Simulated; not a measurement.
# Hg2GeLu4, a composed functional: a self-consistent calculation at fixed positions

Program: an electronic-structure code (development build), plane waves with its own PAW datasets. The cell is a known structure type with other elements put in, at an estimated volume. It was generated, and needn't be a real material.

## Input

Lengths are in Å, energies in eV and positions fractional. Keys for the starting density, mixing and convergence are left out.

```yaml
crystal:
  lattice:
    - [0.0, 5.664014, 0.0]
    - [5.664014, 0.0, 0.0]
    - [2.832007, 2.832007, -5.614492]
  atoms:
    - { symbol: Hg, position: [0.25, 0.75, 0.5] }
    - { symbol: Ge, position: [0.75, 0.25, 0.5] }
    - { symbol: Lu, position: [0.8816, 0.3103, 0.7628] }
    - { symbol: Lu, position: [0.6897, 0.6444, 0.2372] }
    - { symbol: Lu, position: [0.3556, 0.9269, 0.7628] }
    - { symbol: Lu, position: [0.0731, 0.1184, 0.2372] }
    - { symbol: Hg, position: [0.5, 0.5, 0.0] }
kpoints:
  mp_grid: { grid: [2, 2, 2], shift: [0, 0, 0] }
magnetization:
  spin_polarized: false
scf:
  occupations: { method: fermi_dirac }
hamiltonian:
  pseudopotentials: { kind: paw }
  xc: { preset: r2scan0, exx: 0.369 }
basis:
  ecutwfc: 500
```

## Result

The hybrid ran on the mesh above. Its free energy and density were then corrected to a 4×4×3 mesh, by adding the change that an r2SCAN run showed between the two meshes.

- Free energy: -90891.0226 eV per cell, -12984.4318 eV per atom (its zero depends on the PAW datasets)
- Valence electrons: 154
- k-points at the start of the run: 4
- Spin: not polarised

Electrons near each atom are the smooth valence density's integral over a sphere (radii in Å: Hg 1.40, Ge 1.40, Lu 1.40). The spheres may overlap, only waves up to 11 Å⁻¹ are summed, and the values aren't ionic charges.

| Atom | Electrons |
|---|---|
| Hg 1 | 18.93 |
| Ge 2 | 13.97 |
| Lu 3 | 23.04 |
| Lu 4 | 23.04 |
| Lu 5 | 23.04 |
| Lu 6 | 23.04 |
| Hg 7 | 18.93 |

Long-wave Fourier components of the smooth valence density, as its integral over the cell times exp(-iG·r), in electrons:

| h k l | d, Å | Re | Im |
|---|---|---|---|
| 0 0 1 | 5.614 | -5.50 | 0.00 |
| 0 1 0 | 5.057 | -2.94 | -3.53 |
| 0 1 1 | 5.057 | -2.94 | 3.53 |
| 1 0 0 | 5.057 | -2.93 | 3.53 |
| 1 0 1 | 5.057 | -2.94 | -3.53 |
| 1 1 1 | 4.005 | -9.08 | 0.00 |
| 1 -1 0 | 4.005 | -9.08 | 0.00 |
| 1 1 0 | 3.260 | 37.3 | -66.5 |
| 1 1 2 | 3.260 | 37.3 | 66.5 |
| 1 -1 1 | 3.260 | 37.3 | -66.5 |
| 1 -1 -1 | 3.260 | 37.3 | 66.5 |
| 0 1 2 | 3.123 | -22.1 | 10.3 |
| 0 1 -1 | 3.123 | -22.1 | -10.3 |
| 1 0 2 | 3.123 | -22.1 | -10.3 |

This state isn't known to be the ground state.
